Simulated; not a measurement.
# Ge2Ru2Yb, a composed functional: a self-consistent calculation at fixed positions

Program: an electronic-structure code (development build), plane waves with its own PAW datasets. The cell is strained, with displaced atoms. It was generated, and needn't be a real material.

## Input

Lengths are in Å, energies in eV and positions fractional. Keys for the starting density, mixing and convergence are left out.

```yaml
crystal:
  lattice:
    - [0.011443, 4.085672, -0.071174]
    - [4.180471, 0.011443, 0.007143]
    - [2.087661, 2.131221, -4.914573]
  atoms:
    - { symbol: Ge, position: [0.351556, 0.33515, 0.272896] }
    - { symbol: Ge, position: [0.573539, 0.576208, 0.782383] }
    - { symbol: Ru, position: [0.788651, 0.29239, 0.456655] }
    - { symbol: Ru, position: [0.259546, 0.777008, 0.485465] }
    - { symbol: Yb, position: [0.000134, 0.999525, 0.995528] }
kpoints:
  mp_grid: { grid: [3, 3, 2], shift: [0, 0, 0] }
magnetization:
  spin_polarized: false
scf:
  occupations: { method: cold, width: 0.1561 }
hamiltonian:
  pseudopotentials: { kind: paw }
  xc:
    exchange: pbe
    correlation: pbe
    exx: { coeff: 0.232, omega: 0.103 }
basis:
  ecutwfc: 420
```

## Result

The hybrid ran on the mesh above. Its free energy and density were then corrected to a 5×5×4 mesh, by adding the change that a PBE run showed between the two meshes.

- Free energy: -34146.8948 eV per cell, -6829.3790 eV per atom (its zero depends on the PAW datasets)
- Valence electrons: 84
- k-points at the start of the run: 10
- Spin: not polarised

Electrons near each atom are the smooth valence density's integral over a sphere (radii in Å: Ge 1.40, Ru 1.40, Yb 1.40). The spheres may overlap, only waves up to 11 Å⁻¹ are summed, and the values aren't ionic charges.

| Atom | Electrons |
|---|---|
| Ge 1 | 14.28 |
| Ge 2 | 13.34 |
| Ru 3 | 15.62 |
| Ru 4 | 15.54 |
| Yb 5 | 22.17 |

Long-wave Fourier components of the smooth valence density, as its integral over the cell times exp(-iG·r), in electrons:

| h k l | d, Å | Re | Im |
|---|---|---|---|
| 0 0 1 | 4.880 | -4.79 | -4.31 |
| 0 1 0 | 3.848 | 2.31 | -4.06 |
| 0 1 1 | 3.838 | 2.27 | -0.99 |
| 1 0 1 | 3.814 | 4.17 | -0.39 |
| 1 0 0 | 3.722 | 4.47 | -4.17 |
| 1 1 1 | 2.929 | 15.6 | 10.5 |
| 1 -1 0 | 2.913 | 16.4 | -2.15 |
| 1 0 2 | 2.588 | 26.3 | -0.89 |
| 0 1 -1 | 2.572 | 27.6 | 3.82 |
| 0 1 2 | 2.563 | 29.0 | 0.36 |
| 1 1 2 | 2.537 | 30.1 | 0.53 |
| 1 -1 1 | 2.532 | 29.9 | 4.44 |
| 1 0 -1 | 2.503 | 21.7 | 4.75 |
| 1 1 0 | 2.487 | 30.9 | -4.69 |

This state isn't known to be the ground state.
